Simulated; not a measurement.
# Sr8O8, PBE +U: a self-consistent calculation at fixed positions

Program: an electronic-structure code (development build), plane waves with its own PAW datasets. The cell is a crystal's, with a point defect. It was generated, and needn't be a real material.

## Input

Lengths are in Å, energies in eV and positions fractional. Keys for the starting density, mixing and convergence are left out.

```yaml
crystal:
  lattice:
    - [0.0, 5.13564947, 5.13564947]
    - [5.13564947, 0.0, 5.13564947]
    - [5.13564947, 5.13564947, 0.0]
  atoms:
    - { symbol: Sr, position: [0.0, 0.0, 0.0] }
    - { symbol: Sr, position: [0.009774621, 0.009774621, 0.490225379] }
    - { symbol: Sr, position: [0.009774621, 0.490225379, 0.009774621] }
    - { symbol: Sr, position: [0.009774621, 0.490225379, 0.490225379] }
    - { symbol: Sr, position: [0.490225379, 0.009774621, 0.009774621] }
    - { symbol: Sr, position: [0.490225379, 0.009774621, 0.490225379] }
    - { symbol: Sr, position: [0.490225379, 0.490225379, 0.009774621] }
    - { symbol: Sr, position: [0.5, 0.5, 0.5] }
    - { symbol: O, position: [0.25, 0.25, 0.25] }
    - { symbol: O, position: [0.25, 0.25, 0.75] }
    - { symbol: O, position: [0.25, 0.75, 0.25] }
    - { symbol: O, position: [0.25, 0.75, 0.75] }
    - { symbol: O, position: [0.75, 0.25, 0.25] }
    - { symbol: O, position: [0.75, 0.25, 0.75] }
    - { symbol: O, position: [0.75, 0.75, 0.25] }
    - { symbol: O, position: [0.75, 0.75, 0.75], spin: 1.0 }
kpoints:
  mp_grid: { grid: [3, 3, 3], shift: [0.0, 0.0, 0.0] }
magnetization:
  spin_polarized: true
scf:
  occupations: { method: fermi_dirac }
hamiltonian:
  pseudopotentials: { kind: paw }
  xc: pbe
  hubbard:
    projectors: all-electron-ortho-atomic
    sites: [{ species: O, l: p, u_eff: 5.36 }]
basis:
  ecutwfc: 420
total_charge: 1
```

## Result

- Free energy: -32914.3827 eV per cell, -2057.1489 eV per atom (its zero depends on the PAW datasets)
- Energy extrapolated to zero smearing: -32914.3827 eV per cell
- Valence electrons: 127
- k-points at the start of the run: 14 (the crystal's symmetry wasn't imposed)
- Spin: collinear
- Total spin moment of the cell: about 1.0 μB

Electrons near each atom are the smooth valence density's integral over a sphere (radii in Å: Sr 1.40, O 0.95). The spheres may overlap, only waves up to 11 Å⁻¹ are summed, and the values aren't ionic charges. The spin moments are the program's own, from other spheres that don't overlap.

| Atom | Electrons | Spin moment, μB |
|---|---|---|
| Sr 1 | 8.11 | 0.00 |
| Sr 2 | 8.11 | 0.00 |
| Sr 3 | 8.11 | 0.00 |
| Sr 4 | 8.11 | 0.00 |
| Sr 5 | 8.11 | 0.00 |
| Sr 6 | 8.11 | 0.00 |
| Sr 7 | 8.11 | 0.00 |
| Sr 8 | 8.11 | 0.00 |
| O 9 | 5.76 | 0.01 |
| O 10 | 5.70 | 0.01 |
| O 11 | 5.70 | 0.00 |
| O 12 | 5.70 | 0.00 |
| O 13 | 5.70 | 0.00 |
| O 14 | 5.70 | 0.00 |
| O 15 | 5.70 | 0.00 |
| O 16 | 5.45 | 0.90 |

Long-wave Fourier components of the smooth valence density, as its integral over the cell times exp(-iG·r), in electrons:

| h k l | d, Å | Re | Im |
|---|---|---|---|
| 0 0 1 | 5.930 | 0.00 | -3.15 |
| 0 1 0 | 5.930 | 0.00 | -3.10 |
| 1 0 0 | 5.930 | 0.00 | -3.10 |
| 1 1 1 | 5.930 | 0.00 | 3.15 |
| 0 1 1 | 5.136 | 0.33 | 0.00 |
| 1 0 1 | 5.136 | 0.33 | 0.00 |
| 1 1 0 | 5.136 | 0.41 | 0.00 |
| 0 1 -1 | 3.631 | -0.16 | 0.00 |
| 1 0 -1 | 3.631 | -0.16 | 0.00 |
| 1 1 2 | 3.631 | -0.22 | 0.00 |
| 1 2 1 | 3.631 | -0.16 | 0.00 |
| 1 -1 0 | 3.631 | 0.02 | 0.00 |
| 2 1 1 | 3.631 | -0.16 | 0.00 |
| 0 1 2 | 3.097 | 0.00 | -0.27 |

This state isn't known to be the ground state.
